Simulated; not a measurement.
# Pb2Ag2Br2O2Si2Mn2Ca2, a composed functional: a self-consistent calculation at fixed positions

Program: an electronic-structure code (development build), plane waves with its own PAW datasets. The cell is a stack of two films. It was generated, and needn't be a real material.

## Input

Lengths are in Å, energies in eV and positions fractional. Keys for the starting density, mixing and convergence are left out.

```yaml
crystal:
  lattice:
    - [9.543431, 0.029707, -0.067091]
    - [-0.012533, -4.02422, -0.021144]
    - [-0.05864, 0.043804, 8.284704]
  atoms:
    - { symbol: Pb, position: [0.839618, 0.800845, 0.377263] }
    - { symbol: Pb, position: [0.074556, 0.316592, 0.145386] }
    - { symbol: Ag, position: [0.261622, 0.756368, 0.390448] }
    - { symbol: Ag, position: [0.589546, 0.22547, 0.108693] }
    - { symbol: Br, position: [0.502758, 0.76706, 0.365469] }
    - { symbol: Br, position: [0.337379, 0.30041, 0.113682] }
    - { symbol: O, position: [0.915232, 0.719854, 0.126243] }
    - { symbol: O, position: [0.941506, 0.314232, 0.391629] }
    - { symbol: Si, position: [0.422412, 0.132202, 0.899471] }
    - { symbol: Si, position: [0.952968, 0.749053, 0.867837] }
    - { symbol: Mn, position: [0.157346, 0.177828, 0.80787] }
    - { symbol: Mn, position: [0.013098, 0.706333, 0.616434] }
    - { symbol: Ca, position: [0.784108, 0.26355, 0.73533] }
    - { symbol: Ca, position: [0.398236, 0.673095, 0.727354] }
kpoints:
  mp_grid: { grid: [2, 5, 2], shift: [0.0, 0.0, 0.5] }
magnetization:
  spin_polarized: false
scf:
  occupations: { method: methfessel_paxton, width: 0.2058 }
  lower_state_search: "off"
hamiltonian:
  pseudopotentials: { kind: paw }
  xc: { exchange: r2scan, correlation: pbesol }
basis:
  ecutwfc: 500
```

## Result

- Free energy: -58569.2523 eV per cell, -4183.5180 eV per atom (its zero depends on the PAW datasets)
- Energy extrapolated to zero smearing: -58569.2468 eV per cell
- Valence electrons: 150
- k-points at the start of the run: 10
- Spin: not polarised

Electrons near each atom are the smooth valence density's integral over a sphere (radii in Å: Pb 1.40, Ag 1.40, Br 1.40, O 0.95, Si 1.40, Mn 1.40, Ca 1.40). The spheres may overlap, only waves up to 11 Å⁻¹ are summed, and the values aren't ionic charges.

| Atom | Electrons |
|---|---|
| Pb 1 | 12.10 |
| Pb 2 | 12.05 |
| Ag 3 | 18.12 |
| Ag 4 | 18.07 |
| Br 5 | 6.29 |
| Br 6 | 6.61 |
| O 7 | 5.62 |
| O 8 | 5.64 |
| Si 9 | 4.02 |
| Si 10 | 3.41 |
| Mn 11 | 14.10 |
| Mn 12 | 14.38 |
| Ca 13 | 8.43 |
| Ca 14 | 8.71 |

Long-wave Fourier components of the smooth valence density, as its integral over the cell times exp(-iG·r), in electrons:

| h k l | d, Å | Re | Im |
|---|---|---|---|
| 1 0 0 | 9.543 | 19.7 | -14.0 |
| 0 0 1 | 8.284 | -3.73 | -12.8 |
| 1 0 -1 | 6.300 | -21.0 | -5.61 |
| 1 0 1 | 6.212 | -8.05 | 11.3 |
| 2 0 0 | 4.771 | 8.59 | 1.60 |
| 2 0 -1 | 4.160 | 8.59 | -20.3 |
| 0 0 2 | 4.142 | -16.1 | -2.52 |
| 2 0 1 | 4.109 | 10.0 | -22.5 |
| 0 1 0 | 4.024 | -2.10 | 1.82 |
| 1 0 -2 | 3.819 | -17.6 | 4.35 |
| 1 0 2 | 3.780 | 9.10 | 4.33 |
| 1 -1 0 | 3.716 | -12.9 | -7.04 |
| 1 1 0 | 3.699 | 2.46 | 9.40 |
| 0 1 -1 | 3.635 | -0.78 | -44.5 |

This state isn't known to be the ground state.
